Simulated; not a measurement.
# C6O2H14, r2SCAN: a self-consistent calculation at fixed positions

Program: an electronic-structure code (development build), plane waves with its own PAW datasets. The system is an isolated atom, molecule or cluster in a periodic box.

## Input

Lengths are in Å, energies in eV and positions fractional. Keys for the starting density, mixing and convergence are left out.

```yaml
crystal:
  lattice:
    - [14.613572, 0.0, 0.0]
    - [0.0, 14.754887, 0.0]
    - [0.0, 0.0, 14.454431]
  atoms:
    - { symbol: C, position: [0.423488589, 0.522177452, 0.521877701] }
    - { symbol: C, position: [0.420251036, 0.58573042, 0.451851384] }
    - { symbol: C, position: [0.508170729, 0.508605914, 0.586018716] }
    - { symbol: C, position: [0.591761499, 0.555428914, 0.532012849] }
    - { symbol: O, position: [0.344058499, 0.543455483, 0.594598524] }
    - { symbol: O, position: [0.394283126, 0.431849545, 0.501689932] }
    - { symbol: C, position: [0.410711546, 0.407039927, 0.404230767] }
    - { symbol: C, position: [0.516443747, 0.394043754, 0.388656342] }
    - { symbol: H, position: [0.442773869, 0.659236732, 0.493864007] }
    - { symbol: H, position: [0.362054787, 0.587500933, 0.42158458] }
    - { symbol: H, position: [0.477599252, 0.571883109, 0.405295839] }
    - { symbol: H, position: [0.506168637, 0.528815891, 0.652153474] }
    - { symbol: H, position: [0.516785545, 0.436204816, 0.589877406] }
    - { symbol: H, position: [0.655941501, 0.538013378, 0.568724641] }
    - { symbol: H, position: [0.576735357, 0.630610395, 0.538144095] }
    - { symbol: H, position: [0.594908812, 0.531249271, 0.468247367] }
    - { symbol: H, position: [0.346372267, 0.495943723, 0.641181775] }
    - { symbol: H, position: [0.390153718, 0.463057182, 0.352492415] }
    - { symbol: H, position: [0.384176075, 0.351234866, 0.380227491] }
    - { symbol: H, position: [0.548624149, 0.382933133, 0.460763908] }
    - { symbol: H, position: [0.530334911, 0.340763268, 0.351127536] }
    - { symbol: H, position: [0.547301828, 0.45605201, 0.347846526] }
kpoints:
  mp_grid: { grid: [1, 1, 1], shift: [0.0, 0.0, 0.0] }
magnetization:
  spin_polarized: false
scf:
  occupations: { method: fixed }
  lower_state_search: "off"
hamiltonian:
  pseudopotentials: { kind: paw }
  xc: r2scan
basis:
  ecutwfc: 500
```

## Result

- Free energy: -2867.9766 eV per cell, -130.3626 eV per atom (its zero depends on the PAW datasets)
- Valence electrons: 50
- k-points at the start of the run: 1
- Spin: not polarised

Electrons near each atom are the smooth valence density's integral over a sphere (radii in Å: C 1.06, O 0.95, H 0.66). The spheres may overlap, only waves up to 11 Å⁻¹ are summed, and the values aren't ionic charges.

| Atom | Electrons |
|---|---|
| C 1 | 4.81 |
| C 2 | 4.86 |
| C 3 | 4.67 |
| C 4 | 4.60 |
| O 5 | 5.85 |
| O 6 | 5.93 |
| C 7 | 4.68 |
| C 8 | 4.58 |
| H 9 | 0.68 |
| H 10 | 1.06 |
| H 11 | 0.87 |
| H 12 | 1.00 |
| H 13 | 0.91 |
| H 14 | 0.86 |
| H 15 | 0.83 |
| H 16 | 1.03 |
| H 17 | 1.05 |
| H 18 | 0.83 |
| H 19 | 1.05 |
| H 20 | 0.80 |
| H 21 | 1.04 |
| H 22 | 0.79 |

Long-wave Fourier components of the smooth valence density, as its integral over the cell times exp(-iG·r), in electrons:

| h k l | d, Å | Re | Im |
|---|---|---|---|
| 0 1 0 | 14.755 | -43.7 | -1.37 |
| 1 0 0 | 14.614 | -40.7 | -12.3 |
| 0 0 1 | 14.454 | -42.8 | -0.84 |
| 1 1 0 | 10.383 | 34.7 | 12.8 |
| 1 -1 0 | 10.383 | 36.0 | 9.08 |
| 0 1 1 | 10.325 | 32.6 | -0.43 |
| 0 1 -1 | 10.325 | 42.2 | 1.06 |
| 1 0 1 | 10.277 | 35.2 | 12.4 |
| 1 0 -1 | 10.277 | 34.3 | 8.53 |
| 1 1 1 | 8.433 | -26.3 | -9.91 |
| 1 1 -1 | 8.433 | -32.7 | -10.4 |
| 1 -1 1 | 8.433 | -35.7 | -9.70 |
| 1 -1 -1 | 8.433 | -26.2 | -7.34 |
| 0 2 0 | 7.377 | 28.2 | 1.05 |

This state isn't known to be the ground state.
